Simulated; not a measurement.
# Tl2S4Cr2, r2SCAN: a self-consistent calculation at fixed positions

Program: an electronic-structure code (development build), plane waves with its own PAW datasets. The cell matches entry 1530653 of the Crystallography Open Database, at 0.988 times its volume per atom.

## Input

Lengths are in Å, energies in eV and positions fractional. Keys for the starting density, mixing and convergence are left out.

```yaml
crystal:
  lattice:
    - [0.0, 2.0347219, 14.55655024]
    - [-1.76212538, -1.01737091, 14.55655024]
    - [1.76212538, -1.01737091, 14.55655024]
  atoms:
    - { symbol: Tl, position: [0.08335, 0.08335, 0.08335] }
    - { symbol: Tl, position: [0.58335, 0.58335, 0.58335] }
    - { symbol: S, position: [0.195, 0.195, 0.195] }
    - { symbol: S, position: [0.695, 0.695, 0.695] }
    - { symbol: Cr, position: [0.0, 0.0, 0.0], spin: 3.0 }
    - { symbol: Cr, position: [0.5, 0.5, 0.5], spin: 3.0 }
    - { symbol: S, position: [0.305, 0.305, 0.305] }
    - { symbol: S, position: [0.805, 0.805, 0.805] }
kpoints:
  mp_grid: { grid: [6, 6, 6], shift: [0.0, 0.0, 0.0] }
magnetization:
  spin_polarized: true
scf:
  occupations: { method: cold, width: 0.1223 }
hamiltonian:
  pseudopotentials: { kind: paw }
  xc: r2scan
basis:
  ecutwfc: 500
```

## Result

- Free energy: -33312.4107 eV per cell, -4164.0513 eV per atom (its zero depends on the PAW datasets)
- Energy extrapolated to zero smearing: -33312.4107 eV per cell
- Valence electrons: 78
- k-points at the start of the run: 32
- Spin: collinear
- Total spin moment of the cell: about 6.0 μB

Electrons near each atom are the smooth valence density's integral over a sphere (radii in Å: Tl 1.40, S 1.32, Cr 1.40). The spheres may overlap, only waves up to 11 Å⁻¹ are summed, and the values aren't ionic charges. The spin moments are the program's own, from other spheres that don't overlap.

| Atom | Electrons | Spin moment, μB |
|---|---|---|
| Tl 1 | 11.20 | 0.01 |
| Tl 2 | 11.20 | 0.01 |
| S 3 | 5.49 | -0.05 |
| S 4 | 5.49 | -0.05 |
| Cr 5 | 13.50 | 2.73 |
| Cr 6 | 13.50 | 2.73 |
| S 7 | 5.49 | -0.04 |
| S 8 | 5.49 | -0.04 |

Long-wave Fourier components of the smooth valence density, as the integral over the cell of the density times exp(-iG·r), in electrons:

| h k l | d, Å | Re | Im |
|---|---|---|---|
| 2 2 2 | 7.278 | 13.1 | 0.02 |
| 4 4 4 | 3.639 | 29.7 | -0.03 |
| 0 1 1 | 3.023 | 17.4 | -12.1 |
| 1 0 1 | 3.023 | 17.4 | -12.1 |
| 1 1 0 | 3.023 | 17.4 | -12.1 |
| 1 1 2 | 2.939 | 13.6 | -11.8 |
| 2 1 1 | 2.939 | 13.6 | -11.8 |
| 1 2 1 | 2.939 | 13.6 | -11.8 |
| 2 3 3 | 2.664 | 3.34 | 10.5 |
| 3 2 3 | 2.664 | 3.34 | 10.5 |
| 3 3 2 | 2.664 | 3.34 | 10.5 |
| 3 3 4 | 2.502 | 28.7 | 9.67 |
| 4 3 3 | 2.502 | 28.7 | 9.67 |
| 3 4 3 | 2.502 | 28.7 | 9.67 |

This state isn't known to be the ground state.
